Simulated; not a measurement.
# Na2S, a composed functional: a self-consistent calculation at fixed positions

Program: an electronic-structure code (development build), plane waves with its own PAW datasets. The cell matches entry 4344366 of the Crystallography Open Database, at 1.034 times its volume per atom.

## Input

Lengths are in Å, energies in eV and positions fractional. Keys for the starting density, mixing and convergence are left out.

```yaml
crystal:
  lattice:
    - [0.0, 3.31007661, 3.31007661]
    - [3.31007661, 0.0, 3.31007661]
    - [3.31007661, 3.31007661, 0.0]
  atoms:
    - { symbol: Na, position: [0.25, 0.25, 0.25] }
    - { symbol: Na, position: [0.75, 0.75, 0.75] }
    - { symbol: S, position: [0.0, 0.0, 0.0] }
kpoints:
  mp_grid: { grid: [5, 5, 5], shift: [0.0, 0.0, 0.0] }
magnetization:
  spin_polarized: false
scf:
  occupations: { method: methfessel_paxton, width: 0.085 }
  lower_state_search: "off"
hamiltonian:
  pseudopotentials: { kind: paw }
  xc: { exchange: r2scan, correlation: pbe }
basis:
  ecutwfc: 500
```

## Result

- Free energy: -3887.0783 eV per cell, -1295.6928 eV per atom (its zero depends on the PAW datasets)
- Energy extrapolated to zero smearing: -3887.0783 eV per cell
- Valence electrons: 24
- k-points at the start of the run: 10
- Spin: not polarised

Electrons near each atom are the smooth valence density's integral over a sphere (radii in Å: Na 1.40, S 1.32). The spheres may overlap, only waves up to 11 Å⁻¹ are summed, and the values aren't ionic charges.

| Atom | Electrons |
|---|---|
| Na 1 | 8.27 |
| Na 2 | 8.27 |
| S 3 | 5.33 |

Long-wave Fourier components of the smooth valence density, as its integral over the cell times exp(-iG·r), in electrons:

| h k l | d, Å | Re | Im |
|---|---|---|---|
| 0 0 1 | 3.822 | 3.88 | 0.00 |
| 0 1 0 | 3.822 | 3.88 | 0.00 |
| 1 0 0 | 3.822 | 3.88 | 0.00 |
| 1 1 1 | 3.822 | 3.88 | 0.00 |
| 0 1 1 | 3.310 | -10.7 | 0.00 |
| 1 0 1 | 3.310 | -10.7 | 0.00 |
| 1 1 0 | 3.310 | -10.7 | 0.00 |
| 0 1 -1 | 2.341 | 13.2 | 0.00 |
| 1 0 -1 | 2.341 | 13.2 | 0.00 |
| 1 1 2 | 2.341 | 13.2 | 0.00 |
| 1 -1 0 | 2.341 | 13.2 | 0.00 |
| 1 2 1 | 2.341 | 13.2 | 0.00 |
| 2 1 1 | 2.341 | 13.2 | 0.00 |
| 0 1 2 | 1.996 | 0.66 | 0.00 |

This state isn't known to be the ground state.
